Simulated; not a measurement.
# Lu4S8Mg2, a composed functional: a self-consistent calculation at fixed positions

Program: an electronic-structure code (development build), plane waves with its own PAW datasets. The cell matches entry 1536482 of the Crystallography Open Database, at 0.969 times its volume per atom.

## Input

Lengths are in Å, energies in eV and positions fractional. Keys for the starting density, mixing and convergence are left out.

```yaml
crystal:
  lattice:
    - [0.0, 5.41765216, 5.41765216]
    - [5.41765216, 0.0, 5.41765216]
    - [5.41765216, 5.41765216, 0.0]
  atoms:
    - { symbol: Lu, position: [0.625, 0.625, 0.625] }
    - { symbol: Lu, position: [0.125, 0.625, 0.625] }
    - { symbol: Lu, position: [0.625, 0.625, 0.125] }
    - { symbol: Lu, position: [0.625, 0.125, 0.625] }
    - { symbol: S, position: [0.374, 0.374, 0.374] }
    - { symbol: S, position: [0.372, 0.876, 0.876] }
    - { symbol: S, position: [0.374, 0.374, 0.878] }
    - { symbol: S, position: [0.876, 0.372, 0.876] }
    - { symbol: S, position: [0.878, 0.374, 0.374] }
    - { symbol: S, position: [0.876, 0.876, 0.876] }
    - { symbol: S, position: [0.374, 0.878, 0.374] }
    - { symbol: S, position: [0.876, 0.876, 0.372] }
    - { symbol: Mg, position: [0.0, 0.0, 0.0] }
    - { symbol: Mg, position: [0.25, 0.25, 0.25] }
kpoints:
  mp_grid: { grid: [3, 3, 3], shift: [0.0, 0.0, 0.0] }
magnetization:
  spin_polarized: false
scf:
  occupations: { method: fermi_dirac }
  lower_state_search: "off"
hamiltonian:
  pseudopotentials: { kind: paw }
  xc: { exchange: { pbe: 0.61, rpbe: 0.39 }, correlation: pbe }
basis:
  ecutwfc: 420
```

## Result

- Free energy: -70051.1942 eV per cell, -5003.6567 eV per atom (its zero depends on the PAW datasets)
- Energy extrapolated to zero smearing: -70051.1941 eV per cell
- Valence electrons: 168
- k-points at the start of the run: 4
- Spin: not polarised

Electrons near each atom are the smooth valence density's integral over a sphere (radii in Å: Lu 1.40, S 1.32, Mg 1.40). The spheres may overlap, only waves up to 11 Å⁻¹ are summed, and the values aren't ionic charges.

| Atom | Electrons |
|---|---|
| Lu 1 | 22.82 |
| Lu 2 | 22.82 |
| Lu 3 | 22.82 |
| Lu 4 | 22.82 |
| S 5 | 5.47 |
| S 6 | 5.47 |
| S 7 | 5.47 |
| S 8 | 5.47 |
| S 9 | 5.47 |
| S 10 | 5.47 |
| S 11 | 5.47 |
| S 12 | 5.47 |
| Mg 13 | 9.34 |
| Mg 14 | 9.34 |

Long-wave Fourier components of the smooth valence density, as its integral over the cell times exp(-iG·r), in electrons:

| h k l | d, Å | Re | Im |
|---|---|---|---|
| 0 0 1 | 6.256 | -22.4 | 22.4 |
| 0 1 0 | 6.256 | -22.4 | 22.4 |
| 1 0 0 | 6.256 | -22.4 | 22.4 |
| 1 1 1 | 6.256 | -22.4 | -22.4 |
| 0 1 -1 | 3.831 | 15.4 | 0.00 |
| 1 0 -1 | 3.831 | 15.4 | 0.00 |
| 1 1 2 | 3.831 | 15.4 | 0.00 |
| 1 2 1 | 3.831 | 15.4 | 0.00 |
| 1 -1 0 | 3.831 | 15.4 | 0.00 |
| 2 1 1 | 3.831 | 15.4 | 0.00 |
| 0 1 2 | 3.267 | 32.8 | 32.8 |
| 0 2 1 | 3.267 | 32.8 | 32.8 |
| 1 0 2 | 3.267 | 32.8 | 32.8 |
| 1 1 -1 | 3.267 | 32.8 | -32.8 |

This state isn't known to be the ground state.
